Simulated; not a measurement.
# F6ReK2BaTl3, r2SCAN: a self-consistent calculation at fixed positions

Program: an electronic-structure code (development build), plane waves with its own PAW datasets. The cell is a stack of two films. It was generated, and needn't be a real material.

## Input

Lengths are in Å, energies in eV and positions fractional. Keys for the starting density, mixing and convergence are left out.

```yaml
crystal:
  lattice:
    - [4.721318, 0.001044, 0.00557]
    - [0.001184, 5.358356, 0.032136]
    - [0.012273, 0.06243, 10.387675]
  atoms:
    - { symbol: F, position: [0.010026, 0.619431, 0.488852] }
    - { symbol: F, position: [0.02569, 0.871562, 0.216228] }
    - { symbol: F, position: [0.011026, 0.132522, 0.477378] }
    - { symbol: F, position: [0.479373, 0.617784, 0.126025] }
    - { symbol: F, position: [0.474064, 0.100078, 0.130071] }
    - { symbol: F, position: [0.478275, 0.368166, 0.395984] }
    - { symbol: Re, position: [0.253427, 0.857841, 0.037429] }
    - { symbol: K, position: [0.552558, 0.87315, 0.388323] }
    - { symbol: K, position: [0.956508, 0.37661, 0.21931] }
    - { symbol: Ba, position: [0.616162, 0.174943, 0.671369] }
    - { symbol: Tl, position: [0.637705, 0.683505, 0.886037] }
    - { symbol: Tl, position: [0.131516, 0.173863, 0.885871] }
    - { symbol: Tl, position: [0.124726, 0.682254, 0.666264] }
kpoints:
  mp_grid: { grid: [4, 4, 2], shift: [0.5, 0.5, 0.0] }
magnetization:
  spin_polarized: false
scf:
  occupations: { method: fermi_dirac, width: 0.033 }
  lower_state_search: "off"
hamiltonian:
  pseudopotentials: { kind: paw }
  xc: r2scan
basis:
  ecutwfc: 500
```

## Result

- Free energy: -59164.9513 eV per cell, -4551.1501 eV per atom (its zero depends on the PAW datasets)
- Energy extrapolated to zero smearing: -59164.9342 eV per cell
- Valence electrons: 124
- k-points at the start of the run: 16
- Spin: not polarised

Electrons near each atom are the smooth valence density's integral over a sphere (radii in Å: F 0.96, Re 1.40, K 1.40, Ba 1.40, Tl 1.40). The spheres may overlap, only waves up to 11 Å⁻¹ are summed, and the values aren't ionic charges.

| Atom | Electrons |
|---|---|
| F 1 | 6.74 |
| F 2 | 6.68 |
| F 3 | 6.65 |
| F 4 | 6.76 |
| F 5 | 6.73 |
| F 6 | 6.67 |
| Re 7 | 13.95 |
| K 8 | 7.83 |
| K 9 | 7.82 |
| Ba 10 | 7.36 |
| Tl 11 | 11.40 |
| Tl 12 | 11.58 |
| Tl 13 | 11.48 |

Long-wave Fourier components of the smooth valence density, as its integral over the cell times exp(-iG·r), in electrons:

| h k l | d, Å | Re | Im |
|---|---|---|---|
| 0 0 1 | 10.387 | 8.59 | -5.11 |
| 0 1 0 | 5.358 | 7.00 | 13.1 |
| 0 0 2 | 5.194 | 7.42 | -1.07 |
| 0 1 1 | 4.785 | 7.57 | 5.07 |
| 0 1 -1 | 4.739 | 9.87 | 11.0 |
| 1 0 0 | 4.721 | 2.76 | -14.6 |
| 1 0 1 | 4.302 | -10.3 | -4.52 |
| 1 0 -1 | 4.294 | -10.4 | -15.5 |
| 0 1 2 | 3.752 | 13.3 | 3.64 |
| 0 1 -2 | 3.707 | -2.41 | 5.60 |
| 1 1 0 | 3.543 | 4.42 | -9.41 |
| 1 -1 0 | 3.542 | -3.68 | -5.91 |
| 1 0 2 | 3.498 | -11.2 | -11.6 |
| 1 0 -2 | 3.489 | 7.02 | -4.79 |

This state isn't known to be the ground state.
